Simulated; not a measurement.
# Rb2Se6N2, PBE: a self-consistent calculation at fixed positions

Program: an electronic-structure code (development build), plane waves with its own PAW datasets. The cell is a known structure type with other elements put in, at an estimated volume. It was generated, and needn't be a real material.

## Input

Lengths are in Å, energies in eV and positions fractional. Keys for the starting density, mixing and convergence are left out.

```yaml
crystal:
  lattice:
    - [6.871011, 0.0, 0.0]
    - [0.0, 6.281756, 0.0]
    - [0.0, 0.0, 5.817384]
  atoms:
    - { symbol: Rb, position: [0.0, 0.5, 0.6] }
    - { symbol: Rb, position: [0.5, 0.0, 0.4] }
    - { symbol: Se, position: [0.0, 0.0, 0.26] }
    - { symbol: Se, position: [0.5, 0.5, 0.74] }
    - { symbol: Se, position: [0.19, 0.0, 0.87] }
    - { symbol: Se, position: [0.81, 0.0, 0.87] }
    - { symbol: Se, position: [0.69, 0.5, 0.13] }
    - { symbol: Se, position: [0.31, 0.5, 0.13] }
    - { symbol: "N", position: [0.0, 0.0, 0.0] }
    - { symbol: "N", position: [0.5, 0.5, 0.0] }
kpoints:
  mp_grid: { grid: [3, 3, 3], shift: [0.0, 0.0, 0.5] }
magnetization:
  spin_polarized: false
scf:
  occupations: { method: fermi_dirac }
  lower_state_search: "off"
hamiltonian:
  pseudopotentials: { kind: paw }
  xc: pbe
basis:
  ecutwfc: 420
```

## Result

- Free energy: -40101.6938 eV per cell, -4010.1694 eV per atom (its zero depends on the PAW datasets)
- Energy extrapolated to zero smearing: -40101.6192 eV per cell
- Valence electrons: 124
- k-points at the start of the run: 8
- Spin: not polarised

Electrons near each atom are the smooth valence density's integral over a sphere (radii in Å: Rb 1.40, Se 1.40, N 1.02). The spheres may overlap, only waves up to 11 Å⁻¹ are summed, and the values aren't ionic charges.

| Atom | Electrons |
|---|---|
| Rb 1 | 7.48 |
| Rb 2 | 7.48 |
| Se 3 | 16.23 |
| Se 4 | 16.23 |
| Se 5 | 16.25 |
| Se 6 | 16.25 |
| Se 7 | 16.25 |
| Se 8 | 16.25 |
| N 9 | 6.64 |
| N 10 | 6.64 |

Long-wave Fourier components of the smooth valence density, as its integral over the cell times exp(-iG·r), in electrons:

| h k l | d, Å | Re | Im |
|---|---|---|---|
| 0 0 1 | 5.817 | 34.6 | 0.00 |
| 1 1 0 | 4.636 | 42.3 | 0.00 |
| 1 -1 0 | 4.636 | 42.3 | 0.00 |
| 1 0 1 | 4.440 | 0.00 | -5.03 |
| 1 0 -1 | 4.440 | 0.00 | 5.03 |
| 0 1 1 | 4.268 | 0.00 | 4.89 |
| 0 1 -1 | 4.268 | 0.00 | -4.89 |
| 1 1 1 | 3.626 | 26.1 | 0.00 |
| 1 1 -1 | 3.626 | 26.1 | 0.00 |
| 1 -1 1 | 3.626 | 26.1 | 0.00 |
| 1 -1 -1 | 3.626 | 26.1 | 0.00 |
| 2 0 0 | 3.436 | 5.40 | 0.00 |
| 0 2 0 | 3.141 | 82.5 | 0.00 |
| 2 0 1 | 2.958 | -23.1 | 0.00 |

This state isn't known to be the ground state.
